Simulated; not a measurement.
# Se2LaV, ωPBEh: a self-consistent calculation at fixed positions

Program: an electronic-structure code (development build), plane waves with its own PAW datasets. The cell is a known structure type with other elements put in, then strained and with its atoms displaced. It was generated, and needn't be a real material.

## Input

Lengths are in Å, energies in eV and positions fractional. Keys for the starting density, mixing and convergence are left out.

```yaml
crystal:
  lattice:
    - [3.825057, -0.016868, 0.051842]
    - [-1.927137, 3.296317, -0.15174]
    - [0.094136, -0.263812, 7.149693]
  atoms:
    - { symbol: Se, position: [0.344785, 0.621068, 0.225717], spin: 0.0 }
    - { symbol: Se, position: [0.665517, 0.420559, 0.796576], spin: 0.0 }
    - { symbol: La, position: [0.986336, 0.990959, 0.538601], spin: 0.0 }
    - { symbol: V, position: [0.027733, 0.994528, 0.993012], spin: 2.0 }
kpoints:
  mp_grid: { grid: [3, 3, 2], shift: [0, 0, 0] }
magnetization:
  spin_polarized: true
scf:
  occupations: { method: fermi_dirac }
hamiltonian:
  pseudopotentials: { kind: paw }
  xc: wpbeh
basis:
  ecutwfc: 420
```

## Result

The hybrid ran on the mesh above. Its free energy and density were then corrected to a 6×6×3 mesh, by adding the change that a PBE run showed between the two meshes.

- Free energy: -20107.3856 eV per cell, -5026.8464 eV per atom (its zero depends on the PAW datasets)
- Valence electrons: 56
- k-points at the start of the run: 10
- Spin: collinear
- Total spin moment of the cell: about 2.6 μB

Electrons near each atom are the smooth valence density's integral over a sphere (radii in Å: Se 1.40, La 1.40, V 1.40). The spheres may overlap, only waves up to 11 Å⁻¹ are summed, and the values aren't ionic charges. The spin moments are the program's own, from other spheres that don't overlap.

| Atom | Electrons | Spin moment, μB |
|---|---|---|
| Se 1 | 15.17 | -0.03 |
| Se 2 | 15.46 | -0.02 |
| La 3 | 8.31 | -0.05 |
| V 4 | 12.07 | 2.22 |

Long-wave Fourier components of the smooth valence density, as its integral over the cell times exp(-iG·r), in electrons:

| h k l | d, Å | Re | Im |
|---|---|---|---|
| 0 0 1 | 7.133 | 9.68 | 2.17 |
| 0 0 2 | 3.566 | -7.93 | 1.43 |
| 1 -1 0 | 3.314 | 11.9 | -1.90 |
| 1 0 0 | 3.293 | 1.01 | -0.74 |
| 0 1 0 | 3.281 | -5.10 | 3.02 |
| 1 -1 1 | 3.078 | 25.6 | 0.11 |
| 0 1 -1 | 3.069 | -12.1 | -0.29 |
| 1 0 -1 | 3.007 | 19.9 | -2.55 |
| 1 0 1 | 2.973 | -16.0 | 1.65 |
| 1 -1 -1 | 2.939 | -16.7 | -6.75 |
| 0 1 1 | 2.899 | 12.7 | -0.36 |
| 0 1 -2 | 2.510 | 18.8 | 1.11 |
| 1 -1 2 | 2.505 | 19.1 | -2.43 |
| 1 0 -2 | 2.438 | 24.7 | 1.19 |

This state isn't known to be the ground state.
